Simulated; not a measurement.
# Nd2NIn3Al, r2SCAN: a self-consistent calculation at fixed positions

Program: an electronic-structure code (development build), plane waves with its own PAW datasets. The cell is a known structure type with other elements put in, at an estimated volume. It was generated, and needn't be a real material.

## Input

Lengths are in Å, energies in eV and positions fractional. Keys for the starting density, mixing and convergence are left out.

```yaml
crystal:
  lattice:
    - [0.0, 4.211426, 0.0]
    - [4.211426, 0.0, 0.0]
    - [2.105713, 2.105713, -7.122171]
  atoms:
    - { symbol: Nd, position: [0.6517, 0.6517, 0.6966] }
    - { symbol: "N", position: [0.17, 0.17, 0.66] }
    - { symbol: In, position: [0.5086, 0.0086, 0.9828] }
    - { symbol: In, position: [0.0086, 0.5086, 0.9828] }
    - { symbol: Al, position: [0.0, 0.0, 0.0] }
    - { symbol: In, position: [0.8335, 0.8335, 0.333] }
    - { symbol: Nd, position: [0.3649, 0.3649, 0.2702] }
kpoints:
  mp_grid: { grid: [5, 5, 3], shift: [0.5, 0.5, 0.0] }
magnetization:
  spin_polarized: false
scf:
  occupations: { method: fermi_dirac, width: 0.0116 }
  lower_state_search: standard
hamiltonian:
  pseudopotentials: { kind: paw }
  xc: r2scan
basis:
  ecutwfc: 500
```

## Result

- Free energy: -32435.5186 eV per cell, -4633.6455 eV per atom (its zero depends on the PAW datasets)
- Energy extrapolated to zero smearing: -32435.5125 eV per cell
- Valence electrons: 75
- k-points at the start of the run: 24
- Spin: not polarised

Electrons near each atom are the smooth valence density's integral over a sphere (radii in Å: Nd 1.40, N 1.02, In 1.40, Al 1.40). The spheres may overlap, only waves up to 11 Å⁻¹ are summed, and the values aren't ionic charges.

| Atom | Electrons |
|---|---|
| Nd 1 | 11.70 |
| N 2 | 4.47 |
| In 3 | 12.38 |
| In 4 | 12.38 |
| Al 5 | 4.10 |
| In 6 | 12.00 |
| Nd 7 | 11.76 |

Long-wave Fourier components of the smooth valence density, as its integral over the cell times exp(-iG·r), in electrons:

| h k l | d, Å | Re | Im |
|---|---|---|---|
| 0 0 1 | 7.122 | 11.6 | -4.19 |
| 0 1 0 | 4.039 | -3.08 | 5.11 |
| 0 1 1 | 4.039 | -3.08 | -5.11 |
| 1 0 0 | 4.039 | -3.08 | 5.11 |
| 1 0 1 | 4.039 | -3.08 | -5.11 |
| 0 0 2 | 3.561 | -2.00 | 4.78 |
| 0 1 2 | 3.151 | 1.52 | 1.68 |
| 0 1 -1 | 3.151 | 1.52 | -1.68 |
| 1 0 2 | 3.151 | 1.52 | 1.68 |
| 1 0 -1 | 3.151 | 1.52 | -1.68 |
| 1 1 1 | 2.978 | 9.31 | 0.00 |
| 1 -1 0 | 2.978 | 9.31 | 0.00 |
| 1 1 0 | 2.747 | -21.2 | 5.10 |
| 1 1 2 | 2.747 | -21.2 | -5.10 |

This state isn't known to be the ground state.
